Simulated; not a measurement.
# Ni2F6, r2SCAN: a self-consistent calculation at fixed positions

Program: an electronic-structure code (development build), plane waves with its own PAW datasets. The cell is a known structure type with other elements put in, at an estimated volume. It was generated, and needn't be a real material.

## Input

Lengths are in Å, energies in eV and positions fractional. Keys for the starting density, mixing and convergence are left out.

```yaml
crystal:
  lattice:
    - [0.0, -2.71110559, 3.98131885]
    - [2.21181308, -1.56778385, -3.98131885]
    - [3.03297949, 1.56778385, 3.98131885]
  atoms:
    - { symbol: Ni, position: [0.0, 0.0, 0.0] }
    - { symbol: Ni, position: [0.5, 0.5, 0.5] }
    - { symbol: F, position: [0.4, 0.9, 0.75] }
    - { symbol: F, position: [0.1, 0.25, 0.75] }
    - { symbol: F, position: [0.75, 0.6, 0.75] }
    - { symbol: F, position: [0.6, 0.1, 0.25] }
    - { symbol: F, position: [0.9, 0.75, 0.25] }
    - { symbol: F, position: [0.25, 0.4, 0.25] }
kpoints:
  mp_grid: { grid: [5, 5, 4], shift: [0.5, 0.5, 0.5] }
magnetization:
  spin_polarized: true
scf:
  occupations: { method: methfessel_paxton, width: 0.0445 }
hamiltonian:
  pseudopotentials: { kind: paw }
  xc: r2scan
basis:
  ecutwfc: 500
```

## Result

- Free energy: -16546.9053 eV per cell, -2068.3632 eV per atom (its zero depends on the PAW datasets)
- Energy extrapolated to zero smearing: -16546.9053 eV per cell
- Valence electrons: 78
- k-points at the start of the run: 30
- Spin: collinear
- Total spin moment of the cell: about 2.0 μB

Electrons near each atom are the smooth valence density's integral over a sphere (radii in Å: Ni 1.38, F 0.96). The spheres may overlap, only waves up to 11 Å⁻¹ are summed, and the values aren't ionic charges. The spin moments are the program's own, from other spheres that don't overlap.

| Atom | Electrons | Spin moment, μB |
|---|---|---|
| Ni 1 | 18.06 | 0.97 |
| Ni 2 | 18.06 | 0.97 |
| F 3 | 6.69 | 0.00 |
| F 4 | 6.69 | -0.01 |
| F 5 | 6.69 | -0.01 |
| F 6 | 6.69 | 0.00 |
| F 7 | 6.69 | -0.01 |
| F 8 | 6.69 | -0.01 |

Long-wave Fourier components of the smooth valence density, as its integral over the cell times exp(-iG·r), in electrons:

| h k l | d, Å | Re | Im |
|---|---|---|---|
| 1 0 1 | 3.537 | 30.3 | 0.00 |
| 0 1 -1 | 3.537 | 30.3 | 0.00 |
| 1 -1 0 | 3.537 | 30.3 | 0.00 |
| 0 1 1 | 2.605 | 22.9 | 0.00 |
| 1 0 -1 | 2.605 | 22.9 | 0.00 |
| 1 -1 2 | 2.605 | 22.9 | 0.00 |
| 1 1 0 | 2.408 | 9.72 | 0.00 |
| 2 -1 1 | 2.408 | 9.72 | 0.00 |
| 1 -2 1 | 2.408 | 9.72 | 0.00 |
| 0 0 2 | 2.223 | -3.90 | 0.00 |
| 1 1 1 | 2.118 | 21.6 | 0.00 |
| 1 1 -1 | 2.118 | -21.6 | 0.00 |
| 2 -1 2 | 2.118 | -21.6 | 0.00 |
| 1 -2 0 | 2.118 | -21.6 | 0.00 |

This state isn't known to be the ground state.
